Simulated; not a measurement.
# Cr4Tb4Pt4, LDA: a self-consistent calculation at fixed positions

Program: an electronic-structure code (development build), plane waves with its own PAW datasets. The cell is a known structure type with other elements put in, at an estimated volume. It was generated, and needn't be a real material.

## Input

Lengths are in Å, energies in eV and positions fractional. Keys for the starting density, mixing and convergence are left out.

```yaml
crystal:
  lattice:
    - [6.711018, 0.0, 0.0]
    - [0.0, 4.159523, 0.0]
    - [0.0, 0.0, 7.257286]
  atoms:
    - { symbol: Cr, position: [0.31, 0.25, 0.414] }
    - { symbol: Cr, position: [0.19, 0.75, 0.914] }
    - { symbol: Cr, position: [0.81, 0.25, 0.086] }
    - { symbol: Cr, position: [0.69, 0.75, 0.586] }
    - { symbol: Tb, position: [0.992, 0.25, 0.7] }
    - { symbol: Tb, position: [0.508, 0.75, 0.2] }
    - { symbol: Tb, position: [0.492, 0.25, 0.8] }
    - { symbol: Tb, position: [0.008, 0.75, 0.3] }
    - { symbol: Pt, position: [0.207, 0.25, 0.098] }
    - { symbol: Pt, position: [0.293, 0.75, 0.598] }
    - { symbol: Pt, position: [0.707, 0.25, 0.402] }
    - { symbol: Pt, position: [0.793, 0.75, 0.902] }
kpoints:
  mp_grid: { grid: [3, 4, 3], shift: [0.5, 0.5, 0.0] }
magnetization:
  spin_polarized: false
scf:
  occupations: { method: fermi_dirac }
  lower_state_search: "off"
hamiltonian:
  pseudopotentials: { kind: paw }
  xc: lda
basis:
  ecutwfc: 420
```

## Result

- Free energy: -101191.2294 eV per cell, -8432.6024 eV per atom (its zero depends on the PAW datasets)
- Energy extrapolated to zero smearing: -101189.6673 eV per cell
- Valence electrons: 204
- k-points at the start of the run: 8
- Spin: not polarised

Electrons near each atom are the smooth valence density's integral over a sphere (radii in Å: Cr 1.40, Tb 1.40, Pt 1.40). The spheres may overlap, only waves up to 11 Å⁻¹ are summed, and the values aren't ionic charges.

| Atom | Electrons |
|---|---|
| Cr 1 | 13.76 |
| Cr 2 | 13.76 |
| Cr 3 | 13.76 |
| Cr 4 | 13.76 |
| Tb 5 | 17.14 |
| Tb 6 | 17.14 |
| Tb 7 | 17.14 |
| Tb 8 | 17.14 |
| Pt 9 | 17.31 |
| Pt 10 | 17.31 |
| Pt 11 | 17.31 |
| Pt 12 | 17.31 |

Long-wave Fourier components of the smooth valence density, as its integral over the cell times exp(-iG·r), in electrons:

| h k l | d, Å | Re | Im |
|---|---|---|---|
| 1 0 1 | 4.927 | 8.83 | 0.00 |
| 1 0 -1 | 4.927 | 8.83 | 0.00 |
| 0 0 2 | 3.629 | -6.56 | 0.00 |
| 0 1 1 | 3.609 | -0.22 | 0.00 |
| 0 1 -1 | 3.609 | 0.22 | 0.00 |
| 2 0 0 | 3.356 | -20.1 | 0.00 |
| 1 0 2 | 3.192 | -8.10 | 0.00 |
| 1 0 -2 | 3.192 | 8.10 | 0.00 |
| 1 1 1 | 3.178 | -5.57 | 0.00 |
| 1 1 -1 | 3.178 | -5.57 | 0.00 |
| 1 -1 1 | 3.178 | 5.57 | 0.00 |
| 1 -1 -1 | 3.178 | 5.57 | 0.00 |
| 2 0 1 | 3.046 | -4.16 | 0.00 |
| 2 0 -1 | 3.046 | 4.16 | 0.00 |

This state isn't known to be the ground state.
